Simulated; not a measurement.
# Bi4Cl4S4, PBEsol: a self-consistent calculation at fixed positions

Program: an electronic-structure code (development build), plane waves with its own PAW datasets. The cell matches entry 1535791 of the Crystallography Open Database, at 1.014 times its volume per atom.

## Input

Lengths are in Å, energies in eV and positions fractional. Keys for the starting density, mixing and convergence are left out.

```yaml
crystal:
  lattice:
    - [7.73535027, 0.0, 0.0]
    - [0.0, 9.91531262, 0.0]
    - [0.0, 0.0, 4.01836378]
  atoms:
    - { symbol: Bi, position: [0.14, 0.138, 0.25] }
    - { symbol: Bi, position: [0.86, 0.862, 0.75] }
    - { symbol: Bi, position: [0.64, 0.362, 0.25] }
    - { symbol: Bi, position: [0.36, 0.638, 0.75] }
    - { symbol: Cl, position: [0.5, 0.79, 0.25] }
    - { symbol: Cl, position: [0.5, 0.21, 0.75] }
    - { symbol: Cl, position: [0.0, 0.71, 0.25] }
    - { symbol: Cl, position: [0.0, 0.29, 0.75] }
    - { symbol: S, position: [0.77, 0.04, 0.25] }
    - { symbol: S, position: [0.23, 0.96, 0.75] }
    - { symbol: S, position: [0.27, 0.46, 0.25] }
    - { symbol: S, position: [0.73, 0.54, 0.75] }
kpoints:
  mp_grid: { grid: [3, 2, 5], shift: [0.5, 0.5, 0.5] }
magnetization:
  spin_polarized: false
scf:
  occupations: { method: fermi_dirac, width: 0.0105 }
  lower_state_search: "off"
hamiltonian:
  pseudopotentials: { kind: paw }
  xc: pbesol
basis:
  ecutwfc: 420
```

## Result

- Free energy: -56756.7961 eV per cell, -4729.7330 eV per atom (its zero depends on the PAW datasets)
- Energy extrapolated to zero smearing: -56756.7961 eV per cell
- Valence electrons: 112
- k-points at the start of the run: 6
- Spin: not polarised

Electrons near each atom are the smooth valence density's integral over a sphere (radii in Å: Bi 1.40, Cl 1.28, S 1.32). The spheres may overlap, only waves up to 11 Å⁻¹ are summed, and the values aren't ionic charges.

| Atom | Electrons |
|---|---|
| Bi 1 | 12.58 |
| Bi 2 | 12.58 |
| Bi 3 | 12.58 |
| Bi 4 | 12.58 |
| Cl 5 | 6.19 |
| Cl 6 | 6.19 |
| Cl 7 | 6.19 |
| Cl 8 | 6.19 |
| S 9 | 5.14 |
| S 10 | 5.14 |
| S 11 | 5.14 |
| S 12 | 5.14 |

Long-wave Fourier components of the smooth valence density, as its integral over the cell times exp(-iG·r), in electrons:

| h k l | d, Å | Re | Im |
|---|---|---|---|
| 1 1 0 | 6.099 | 16.9 | 0.00 |
| 1 -1 0 | 6.099 | 16.9 | 0.00 |
| 0 2 0 | 4.958 | -10.7 | 0.00 |
| 1 2 0 | 4.174 | -23.5 | 0.00 |
| 1 -2 0 | 4.174 | 23.5 | 0.00 |
| 2 0 0 | 3.868 | -2.98 | 0.00 |
| 0 1 1 | 3.724 | -14.8 | 0.00 |
| 0 1 -1 | 3.724 | 14.8 | 0.00 |
| 2 1 0 | 3.603 | -26.8 | 0.00 |
| 2 -1 0 | 3.603 | 26.8 | 0.00 |
| 1 1 1 | 3.356 | -5.42 | 0.00 |
| 1 1 -1 | 3.356 | 5.42 | 0.00 |
| 1 -1 1 | 3.356 | -5.42 | 0.00 |
| 1 -1 -1 | 3.356 | 5.42 | 0.00 |

This state isn't known to be the ground state.
